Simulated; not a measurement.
# Cl6Sc2Cs2, a composed functional: a self-consistent calculation at fixed positions

Program: an electronic-structure code (development build), plane waves with its own PAW datasets. The cell is strained, with displaced atoms. It was generated, and needn't be a real material.

## Input

Lengths are in Å, energies in eV and positions fractional. Keys for the starting density, mixing and convergence are left out.

```yaml
crystal:
  lattice:
    - [7.308492, -0.001734, -0.008486]
    - [-3.655748, 6.307701, 0.015182]
    - [-0.006979, 0.010389, 6.00948]
  atoms:
    - { symbol: Cl, position: [0.15319, 0.838049, 0.23664] }
    - { symbol: Cl, position: [0.36049, 0.165008, 0.776155] }
    - { symbol: Cl, position: [0.159896, 0.324847, 0.279447] }
    - { symbol: Cl, position: [0.837178, 0.136431, 0.732268] }
    - { symbol: Cl, position: [0.672654, 0.832349, 0.21527] }
    - { symbol: Cl, position: [0.855386, 0.686482, 0.723425] }
    - { symbol: Sc, position: [0.994959, 0.987461, 0.984264] }
    - { symbol: Sc, position: [0.012262, 0.019063, 0.470554] }
    - { symbol: Cs, position: [0.312097, 0.655455, 0.775195] }
    - { symbol: Cs, position: [0.640696, 0.319245, 0.264318] }
kpoints:
  mp_grid: { grid: [2, 2, 2], shift: [0, 0, 0] }
magnetization:
  spin_polarized: false
scf:
  occupations: { method: fermi_dirac, width: 0.0404 }
hamiltonian:
  pseudopotentials: { kind: paw }
  xc: { preset: r2scan0, exx: 0.395 }
basis:
  ecutwfc: 500
```

## Result

The hybrid ran on the mesh above. Its free energy and density were then corrected to a 3×3×3 mesh, by adding the change that an r2SCAN run showed between the two meshes.

- Free energy: -22173.5067 eV per cell, -2217.3507 eV per atom (its zero depends on the PAW datasets)
- Valence electrons: 82
- k-points at the start of the run: 8
- Spin: not polarised

Electrons near each atom are the smooth valence density's integral over a sphere (radii in Å: Cl 1.28, Sc 1.40, Cs 1.40). The spheres may overlap, only waves up to 11 Å⁻¹ are summed, and the values aren't ionic charges.

| Atom | Electrons |
|---|---|
| Cl 1 | 6.34 |
| Cl 2 | 6.27 |
| Cl 3 | 6.37 |
| Cl 4 | 6.35 |
| Cl 5 | 6.31 |
| Cl 6 | 6.33 |
| Sc 7 | 9.75 |
| Sc 8 | 9.85 |
| Cs 9 | 6.68 |
| Cs 10 | 6.68 |

Long-wave Fourier components of the smooth valence density, as its integral over the cell times exp(-iG·r), in electrons:

| h k l | d, Å | Re | Im |
|---|---|---|---|
| 1 -1 0 | 6.325 | 19.2 | -1.00 |
| 1 0 0 | 6.322 | 18.8 | -0.88 |
| 0 1 0 | 6.307 | 20.2 | -0.05 |
| 0 0 1 | 6.009 | 0.58 | -0.83 |
| 1 -1 -1 | 4.365 | 0.28 | 1.45 |
| 0 1 1 | 4.358 | 0.25 | 3.39 |
| 1 0 -1 | 4.356 | -2.02 | -0.40 |
| 1 0 1 | 4.355 | -2.10 | -0.84 |
| 1 -1 1 | 4.348 | -0.58 | -2.47 |
| 0 1 -1 | 4.343 | 2.71 | 4.17 |
| 2 -1 0 | 3.654 | 14.4 | 3.00 |
| 1 -2 0 | 3.645 | 14.3 | 0.01 |
| 1 1 0 | 3.644 | 13.9 | 3.84 |
| 2 -2 0 | 3.163 | -4.10 | 1.22 |

This state isn't known to be the ground state.
